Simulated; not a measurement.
# Mo4B2, a composed functional: a self-consistent calculation at fixed positions

Program: an electronic-structure code (development build), plane waves with its own PAW datasets. The cell is strained, with displaced atoms. It was generated, and needn't be a real material.

## Input

Lengths are in Å, energies in eV and positions fractional. Keys for the starting density, mixing and convergence are left out.

```yaml
crystal:
  lattice:
    - [-2.806121, 2.798309, 2.344612]
    - [2.782126, -2.832667, 2.356743]
    - [2.776164, 2.80271, -2.384829]
  atoms:
    - { symbol: Mo, position: [0.686138, 0.17759, 0.869503] }
    - { symbol: Mo, position: [0.219106, 0.4308, 0.498186] }
    - { symbol: Mo, position: [0.309895, 0.817186, 0.1913] }
    - { symbol: Mo, position: [0.889164, 0.727408, 0.45333] }
    - { symbol: B, position: [0.274469, 0.332547, 0.033934] }
    - { symbol: B, position: [0.817944, 0.800414, 0.071139] }
kpoints:
  mp_grid: { grid: [5, 5, 5], shift: [0.5, 0.0, 0.0] }
magnetization:
  spin_polarized: false
scf:
  occupations: { method: fermi_dirac, width: 0.0264 }
  lower_state_search: "off"
hamiltonian:
  pseudopotentials: { kind: paw }
  xc: { exchange: rpw86, correlation: lyp }
basis:
  ecutwfc: 420
```

## Result

- Free energy: -20291.1777 eV per cell, -3381.8629 eV per atom (its zero depends on the PAW datasets)
- Energy extrapolated to zero smearing: -20291.1722 eV per cell
- Valence electrons: 62
- k-points at the start of the run: 63
- Spin: not polarised

Electrons near each atom are the smooth valence density's integral over a sphere (radii in Å: Mo 1.40, B 1.15). The spheres may overlap, only waves up to 11 Å⁻¹ are summed, and the values aren't ionic charges.

| Atom | Electrons |
|---|---|
| Mo 1 | 13.08 |
| Mo 2 | 13.16 |
| Mo 3 | 13.37 |
| Mo 4 | 13.44 |
| B 5 | 3.21 |
| B 6 | 3.46 |

Long-wave Fourier components of the smooth valence density, as the integral over the cell of the density times exp(-iG·r), in electrons:

| h k l | d, Å | Re | Im |
|---|---|---|---|
| 1 -1 0 | 3.966 | -8.35 | 1.77 |
| 0 0 1 | 3.924 | -5.27 | -6.26 |
| 0 1 -1 | 3.627 | -3.61 | -7.40 |
| 1 0 -1 | 3.607 | 0.45 | 7.66 |
| 1 0 0 | 3.575 | 2.38 | -3.33 |
| 0 1 0 | 3.571 | -2.18 | 5.53 |
| 1 -1 1 | 2.800 | -12.8 | -1.17 |
| 1 -1 -1 | 2.779 | -8.17 | -0.08 |
| 1 1 -1 | 2.350 | 15.4 | -6.37 |
| 1 -2 1 | 2.223 | 11.5 | 6.25 |
| 0 1 -2 | 2.216 | -12.6 | -1.62 |
| 2 -1 -1 | 2.210 | -15.4 | 2.15 |
| 2 -1 0 | 2.208 | 14.1 | -1.91 |
| 1 0 -2 | 2.207 | 15.3 | -0.66 |

This state isn't known to be the ground state.
